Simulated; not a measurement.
# PbPdY, PBE: a self-consistent calculation at fixed positions

Program: an electronic-structure code (development build), plane waves with its own PAW datasets. The cell is a crystal's, with a point defect. It was generated, and needn't be a real material.

## Input

Lengths are in Å, energies in eV and positions fractional. Keys for the starting density, mixing and convergence are left out.

```yaml
crystal:
  lattice:
    - [0.107788, 3.311979, 3.188165]
    - [3.368207, 0.030267, 3.265685]
    - [3.422672, 3.443964, -0.024198]
  atoms:
    - { symbol: Pb, position: [0.010348, 0.981902, 0.998408] }
    - { symbol: Pd, position: [0.221061, 0.275284, 0.257809] }
    - { symbol: "Y", position: [0.474866, 0.49809, 0.520413] }
kpoints:
  mp_grid: { grid: [5, 5, 5], shift: [0.0, 0.5, 0.0] }
magnetization:
  spin_polarized: false
scf:
  occupations: { method: fermi_dirac, width: 0.0398 }
  lower_state_search: "off"
hamiltonian:
  pseudopotentials: { kind: paw }
  xc: pbe
basis:
  ecutwfc: 420
```

## Result

- Free energy: -22729.8510 eV per cell, -7576.6170 eV per atom (its zero depends on the PAW datasets)
- Energy extrapolated to zero smearing: -22729.8430 eV per cell
- Valence electrons: 43
- k-points at the start of the run: 63
- Spin: not polarised

Electrons near each atom are the smooth valence density's integral over a sphere (radii in Å: Pb 1.40, Pd 1.40, Y 1.40). The spheres may overlap, only waves up to 11 Å⁻¹ are summed, and the values aren't ionic charges.

| Atom | Electrons |
|---|---|
| Pb 1 | 12.20 |
| Pd 2 | 17.45 |
| Y 3 | 8.91 |

Long-wave Fourier components of the smooth valence density, as its integral over the cell times exp(-iG·r), in electrons:

| h k l | d, Å | Re | Im |
|---|---|---|---|
| 0 0 1 | 3.903 | 2.07 | -12.9 |
| 1 1 1 | 3.866 | 3.04 | 14.0 |
| 0 1 0 | 3.824 | 0.42 | -12.5 |
| 1 0 0 | 3.704 | 5.13 | -14.8 |
| 1 0 1 | 3.359 | 1.69 | -1.97 |
| 0 1 1 | 3.338 | 1.72 | 2.96 |
| 1 1 0 | 3.237 | 1.29 | 1.05 |
| 1 1 2 | 2.428 | 19.1 | -0.66 |
| 0 1 -1 | 2.368 | 18.5 | 0.09 |
| 1 2 1 | 2.345 | 18.1 | -0.54 |
| 1 -1 0 | 2.312 | 17.4 | 2.60 |
| 1 0 -1 | 2.304 | 17.5 | 2.69 |
| 2 1 1 | 2.295 | 17.7 | 2.08 |
| 1 0 2 | 2.060 | 0.77 | 7.73 |

This state isn't known to be the ground state.
